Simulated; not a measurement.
# Sb2P2N10, r2SCAN: a self-consistent calculation at fixed positions

Program: an electronic-structure code (development build), plane waves with its own PAW datasets. The cell is a known structure type with other elements put in, at an estimated volume. It was generated, and needn't be a real material.

## Input

Lengths are in Å, energies in eV and positions fractional. Keys for the starting density, mixing and convergence are left out.

```yaml
crystal:
  lattice:
    - [3.487559, 4.125396, 0.0]
    - [3.487559, -4.125396, 0.0]
    - [3.161153, 0.0, -6.510125]
  atoms:
    - { symbol: Sb, position: [0.0, 0.0, 0.0] }
    - { symbol: Sb, position: [0.0, 0.0, 0.5] }
    - { symbol: P, position: [0.3348, 0.6652, 0.75] }
    - { symbol: P, position: [0.6652, 0.3348, 0.25] }
    - { symbol: "N", position: [0.8635, 0.3133, 0.3746] }
    - { symbol: "N", position: [0.6867, 0.1365, 0.1254] }
    - { symbol: "N", position: [0.1365, 0.6867, 0.6254] }
    - { symbol: "N", position: [0.3133, 0.8635, 0.8746] }
    - { symbol: "N", position: [0.6288, 0.7408, 0.5988] }
    - { symbol: "N", position: [0.2592, 0.3712, 0.9012] }
    - { symbol: "N", position: [0.3712, 0.2592, 0.4012] }
    - { symbol: "N", position: [0.7408, 0.6288, 0.0988] }
    - { symbol: "N", position: [0.9105, 0.0895, 0.75] }
    - { symbol: "N", position: [0.0895, 0.9105, 0.25] }
kpoints:
  mp_grid: { grid: [4, 4, 3], shift: [0.5, 0.5, 0.5] }
magnetization:
  spin_polarized: false
scf:
  occupations: { method: fermi_dirac }
  lower_state_search: "off"
hamiltonian:
  pseudopotentials: { kind: paw }
  xc: r2scan
basis:
  ecutwfc: 500
```

## Result

- Free energy: -18343.4222 eV per cell, -1310.2444 eV per atom (its zero depends on the PAW datasets)
- Energy extrapolated to zero smearing: -18343.1923 eV per cell
- Valence electrons: 90
- k-points at the start of the run: 16
- Spin: not polarised

Electrons near each atom are the smooth valence density's integral over a sphere (radii in Å: Sb 1.40, P 1.39, N 1.02). The spheres may overlap, only waves up to 11 Å⁻¹ are summed, and the values aren't ionic charges.

| Atom | Electrons |
|---|---|
| Sb 1 | 13.95 |
| Sb 2 | 13.95 |
| P 3 | 8.61 |
| P 4 | 8.61 |
| N 5 | 4.98 |
| N 6 | 4.98 |
| N 7 | 4.98 |
| N 8 | 4.98 |
| N 9 | 5.01 |
| N 10 | 5.01 |
| N 11 | 5.01 |
| N 12 | 5.01 |
| N 13 | 4.80 |
| N 14 | 4.80 |

Long-wave Fourier components of the smooth valence density, as its integral over the cell times exp(-iG·r), in electrons:

| h k l | d, Å | Re | Im |
|---|---|---|---|
| 0 1 0 | 4.994 | 23.3 | 0.00 |
| 1 0 0 | 4.994 | 23.3 | 0.00 |
| 0 1 1 | 4.862 | -10.4 | 0.00 |
| 1 0 1 | 4.862 | 10.4 | 0.00 |
| 1 -1 0 | 4.125 | 19.2 | 0.00 |
| 1 -1 1 | 3.485 | -12.7 | 0.00 |
| 1 -1 -1 | 3.485 | 12.7 | 0.00 |
| 0 1 -1 | 3.429 | 11.2 | 0.00 |
| 1 0 -1 | 3.429 | -11.2 | 0.00 |
| 0 1 2 | 3.302 | 25.8 | 0.00 |
| 1 0 2 | 3.302 | 25.8 | 0.00 |
| 0 0 2 | 3.255 | 12.1 | 0.00 |
| 1 1 0 | 3.137 | 25.2 | 0.00 |
| 1 1 2 | 3.009 | 7.02 | 0.00 |

This state isn't known to be the ground state.
